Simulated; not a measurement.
# NbNi3, r2SCAN: a self-consistent calculation at fixed positions

Program: an electronic-structure code (development build), plane waves with its own PAW datasets. The cell matches entry 1521755 of the Crystallography Open Database, at 1.049 times its volume per atom.

## Input

Lengths are in Å, energies in eV and positions fractional. Keys for the starting density, mixing and convergence are left out.

```yaml
crystal:
  lattice:
    - [-1.83903202, 1.83903202, 3.76442742]
    - [1.83903202, -1.83903202, 3.76442742]
    - [1.83903202, 1.83903202, -3.76442742]
  atoms:
    - { symbol: Nb, position: [0.0, 0.0, 0.0] }
    - { symbol: Ni, position: [0.5, 0.5, 0.0] }
    - { symbol: Ni, position: [0.75, 0.25, 0.5] }
    - { symbol: Ni, position: [0.25, 0.75, 0.5] }
kpoints:
  mp_grid: { grid: [5, 5, 7], shift: [0.0, 0.0, 0.0] }
magnetization:
  spin_polarized: false
scf:
  occupations: { method: fermi_dirac }
  lower_state_search: "off"
hamiltonian:
  pseudopotentials: { kind: paw }
  xc: r2scan
basis:
  ecutwfc: 500
```

## Result

- Free energy: -22100.5261 eV per cell, -5525.1315 eV per atom (its zero depends on the PAW datasets)
- Energy extrapolated to zero smearing: -22100.4958 eV per cell
- Valence electrons: 67
- k-points at the start of the run: 54
- Spin: not polarised

Electrons near each atom are the smooth valence density's integral over a sphere (radii in Å: Nb 1.40, Ni 1.38). The spheres may overlap, only waves up to 11 Å⁻¹ are summed, and the values aren't ionic charges.

| Atom | Electrons |
|---|---|
| Nb 1 | 11.41 |
| Ni 2 | 17.89 |
| Ni 3 | 17.92 |
| Ni 4 | 17.92 |

Long-wave Fourier components of the smooth valence density, as the integral over the cell of the density times exp(-iG·r), in electrons:

| h k l | d, Å | Re | Im |
|---|---|---|---|
| 1 1 -1 | 3.764 | -6.62 | 0.00 |
| 1 0 -1 | 3.305 | -6.81 | 0.00 |
| 0 1 0 | 3.305 | -6.81 | 0.00 |
| 0 1 -1 | 3.305 | -6.81 | 0.00 |
| 1 0 0 | 3.305 | -6.81 | 0.00 |
| 0 0 1 | 2.601 | -7.00 | 0.00 |
| 1 -1 0 | 2.601 | -7.01 | 0.00 |
| 1 1 -2 | 2.140 | 37.2 | 0.00 |
| 2 0 -1 | 2.140 | 37.2 | 0.00 |
| 0 2 -1 | 2.140 | 37.2 | 0.00 |
| 1 1 0 | 2.140 | 37.2 | 0.00 |
| 1 2 -2 | 2.073 | -6.84 | 0.00 |
| 1 2 -1 | 2.073 | -6.84 | 0.00 |
| 2 1 -2 | 2.073 | -6.84 | 0.00 |

This state isn't known to be the ground state. Spin polarisation was switched off, and a magnetic state may lie much lower.
